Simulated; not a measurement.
# MnBe, LDA: a self-consistent calculation at fixed positions

Program: an electronic-structure code (development build), plane waves with its own PAW datasets. The cell is a known structure type with other elements put in, at an estimated volume. It was generated, and needn't be a real material.

## Input

Lengths are in Å, energies in eV and positions fractional. Keys for the starting density, mixing and convergence are left out.

```yaml
crystal:
  lattice:
    - [0.0, 2.24914159, 2.24914159]
    - [2.24914159, 0.0, 2.24914159]
    - [2.24914159, 2.24914159, 0.0]
  atoms:
    - { symbol: Mn, position: [0.0, 0.0, 0.0], spin: 4.5, spin_axis: [1.0, 0.0, 0.0] }
    - { symbol: Be, position: [0.25, 0.25, 0.25] }
kpoints:
  mp_grid: { grid: [7, 7, 7], shift: [0.0, 0.0, 0.0] }
magnetization:
  noncollinear: true
  spin_orbit: false
  spin_spiral: { q: [0.166667, 0.0, 0.0] }
scf:
  occupations: { method: fermi_dirac }
hamiltonian:
  pseudopotentials: { kind: paw }
  xc: lda
basis:
  ecutwfc: 420
```

## Result

- Free energy: -3925.7217 eV per cell, -1962.8609 eV per atom (its zero depends on the PAW datasets)
- Energy extrapolated to zero smearing: -3925.6923 eV per cell
- Valence electrons: 17
- k-points at the start of the run: 44
- Spin: spinor wavefunctions

Electrons near each atom are the smooth valence density's integral over a sphere (radii in Å: Mn 1.40, Be 1.31). The spheres may overlap, only waves up to 11 Å⁻¹ are summed, and the values aren't ionic charges. The spin moments are the program's own, under a smooth weight round each atom that overlaps its neighbours', so an atom can show some of a neighbour's spin and they needn't add up to the total. Each is in the spiral's frame at its atom.

| Atom | Electrons | Spin moment (x, y, z), μB |
|---|---|---|
| Mn 1 | 14.87 | 1.86, 0.00, 0.00 |
| Be 2 | 3.24 | 0.30, -0.01, 0.00 |

Long-wave Fourier components of the smooth valence density, as its integral over the cell times exp(-iG·r), in electrons:

| h k l | d, Å | Re | Im |
|---|---|---|---|
| 0 0 1 | 2.597 | 9.42 | -0.42 |
| 0 1 0 | 2.597 | 9.42 | -0.42 |
| 1 0 0 | 2.597 | 9.43 | -0.42 |
| 1 1 1 | 2.597 | 9.42 | 0.42 |
| 0 1 1 | 2.249 | 8.18 | 0.00 |
| 1 0 1 | 2.249 | 8.18 | 0.00 |
| 1 1 0 | 2.249 | 8.18 | 0.00 |
| 0 1 -1 | 1.590 | 5.67 | 0.00 |
| 1 0 -1 | 1.590 | 5.68 | 0.00 |
| 1 1 2 | 1.590 | 5.67 | 0.00 |
| 1 -1 0 | 1.590 | 5.68 | 0.00 |
| 1 2 1 | 1.590 | 5.67 | 0.00 |
| 2 1 1 | 1.590 | 5.68 | 0.00 |
| 0 1 2 | 1.356 | 4.37 | -0.10 |

This state isn't known to be the ground state.
